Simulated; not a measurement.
# Au4Yb2, PBE: a self-consistent calculation at fixed positions

Program: an electronic-structure code (development build), plane waves with its own PAW datasets. The cell is a known structure type with other elements put in, then strained and with its atoms displaced. It was generated, and needn't be a real material.

## Input

Lengths are in Å, energies in eV and positions fractional. Keys for the starting density, mixing and convergence are left out.

```yaml
crystal:
  lattice:
    - [3.913897, 0.000628, 0.001655]
    - [0.000628, 3.915948, 7.7e-05]
    - [0.003426, 0.00016, 8.102936]
  atoms:
    - { symbol: Au, position: [0.981617, 0.969618, 0.986287] }
    - { symbol: Au, position: [0.514032, 0.493146, 0.996801] }
    - { symbol: Au, position: [0.441409, 0.020858, 0.645463] }
    - { symbol: Au, position: [0.015112, 0.513183, 0.359027] }
    - { symbol: Yb, position: [0.461733, 0.010368, 0.25725] }
    - { symbol: Yb, position: [0.990733, 0.48094, 0.729258] }
kpoints:
  mp_grid: { grid: [5, 5, 3], shift: [0.0, 0.0, 0.5] }
magnetization:
  spin_polarized: false
scf:
  occupations: { method: fermi_dirac }
  lower_state_search: "off"
hamiltonian:
  pseudopotentials: { kind: paw }
  xc: pbe
basis:
  ecutwfc: 420
```

## Result

- Free energy: -80189.9555 eV per cell, -13364.9926 eV per atom (its zero depends on the PAW datasets)
- Energy extrapolated to zero smearing: -80189.8503 eV per cell
- Valence electrons: 124
- k-points at the start of the run: 38
- Spin: not polarised

Electrons near each atom are the smooth valence density's integral over a sphere (radii in Å: Au 1.40, Yb 1.40). The spheres may overlap, only waves up to 11 Å⁻¹ are summed, and the values aren't ionic charges.

| Atom | Electrons |
|---|---|
| Au 1 | 17.99 |
| Au 2 | 17.99 |
| Au 3 | 17.92 |
| Au 4 | 17.90 |
| Yb 5 | 22.21 |
| Yb 6 | 22.28 |

Long-wave Fourier components of the smooth valence density, as the integral over the cell of the density times exp(-iG·r), in electrons:

| h k l | d, Å | Re | Im |
|---|---|---|---|
| 0 0 1 | 8.103 | 9.34 | 2.02 |
| 0 0 2 | 4.051 | -15.3 | 0.06 |
| 0 1 0 | 3.916 | -0.24 | -2.10 |
| 1 0 0 | 3.914 | 1.38 | -7.00 |
| 0 1 1 | 3.526 | 4.56 | -11.3 |
| 0 1 -1 | 3.526 | -1.44 | 16.6 |
| 1 0 1 | 3.526 | -5.05 | 22.4 |
| 1 0 -1 | 3.523 | 0.22 | -9.41 |
| 1 0 2 | 2.816 | -2.22 | 23.0 |
| 0 1 2 | 2.816 | -4.52 | -9.86 |
| 0 1 -2 | 2.816 | 1.58 | 19.1 |
| 1 0 -2 | 2.814 | 2.77 | -10.4 |
| 1 1 0 | 2.769 | -30.9 | -3.34 |
| 1 -1 0 | 2.768 | -29.4 | -11.1 |

This state isn't known to be the ground state.
